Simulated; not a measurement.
# CrO3Pb, PBE: a self-consistent calculation at fixed positions

Program: an electronic-structure code (development build), plane waves with its own PAW datasets. The cell is a known structure type with other elements put in, then strained and with its atoms displaced. It was generated, and needn't be a real material.

## Input

Lengths are in Å, energies in eV and positions fractional. Keys for the starting density, mixing and convergence are left out.

```yaml
crystal:
  lattice:
    - [3.881937, 0.039851, 0.047497]
    - [0.039851, 4.01011, 0.036698]
    - [0.047497, 0.036698, 4.012298]
  atoms:
    - { symbol: Cr, position: [0.476159, 0.516859, 0.567096] }
    - { symbol: O, position: [0.483168, 0.547388, 0.99258] }
    - { symbol: O, position: [0.990219, 0.484242, 0.496208] }
    - { symbol: O, position: [0.5224, 0.962782, 0.519277] }
    - { symbol: Pb, position: [0.024287, 0.991616, 0.951887] }
kpoints:
  mp_grid: { grid: [5, 5, 5], shift: [0.5, 0.5, 0.0] }
magnetization:
  spin_polarized: false
scf:
  occupations: { method: fermi_dirac }
  lower_state_search: "off"
hamiltonian:
  pseudopotentials: { kind: paw }
  xc: pbe
basis:
  ecutwfc: 420
```

## Result

- Free energy: -16985.4751 eV per cell, -3397.0950 eV per atom (its zero depends on the PAW datasets)
- Energy extrapolated to zero smearing: -16985.3841 eV per cell
- Valence electrons: 46
- k-points at the start of the run: 63
- Spin: not polarised

Electrons near each atom are the smooth valence density's integral over a sphere (radii in Å: Cr 1.40, O 0.95, Pb 1.40). The spheres may overlap, only waves up to 11 Å⁻¹ are summed, and the values aren't ionic charges.

| Atom | Electrons |
|---|---|
| Cr 1 | 14.67 |
| O 2 | 5.69 |
| O 3 | 5.63 |
| O 4 | 5.64 |
| Pb 5 | 11.81 |

Long-wave Fourier components of the smooth valence density, as the integral over the cell of the density times exp(-iG·r), in electrons:

| h k l | d, Å | Re | Im |
|---|---|---|---|
| 0 0 1 | 4.011 | -5.94 | 7.96 |
| 0 1 0 | 4.009 | -6.27 | 3.82 |
| 1 0 0 | 3.881 | -6.34 | -2.49 |
| 0 1 1 | 2.861 | 10.2 | -1.02 |
| 1 0 1 | 2.823 | 11.1 | -3.51 |
| 1 1 0 | 2.816 | 11.5 | -2.22 |
| 0 1 -1 | 2.810 | 11.4 | 1.33 |
| 1 -1 0 | 2.761 | 10.8 | 4.24 |
| 1 0 -1 | 2.756 | 9.21 | 1.32 |
| 1 1 1 | 2.338 | 9.11 | 4.04 |
| 1 -1 1 | 2.279 | 7.73 | 1.57 |
| 1 1 -1 | 2.273 | 8.58 | -5.05 |
| 1 -1 -1 | 2.269 | 9.07 | -7.17 |
| 0 0 2 | 2.006 | 16.8 | -2.79 |

This state isn't known to be the ground state. Spin polarisation was switched off, and a magnetic state may lie much lower.
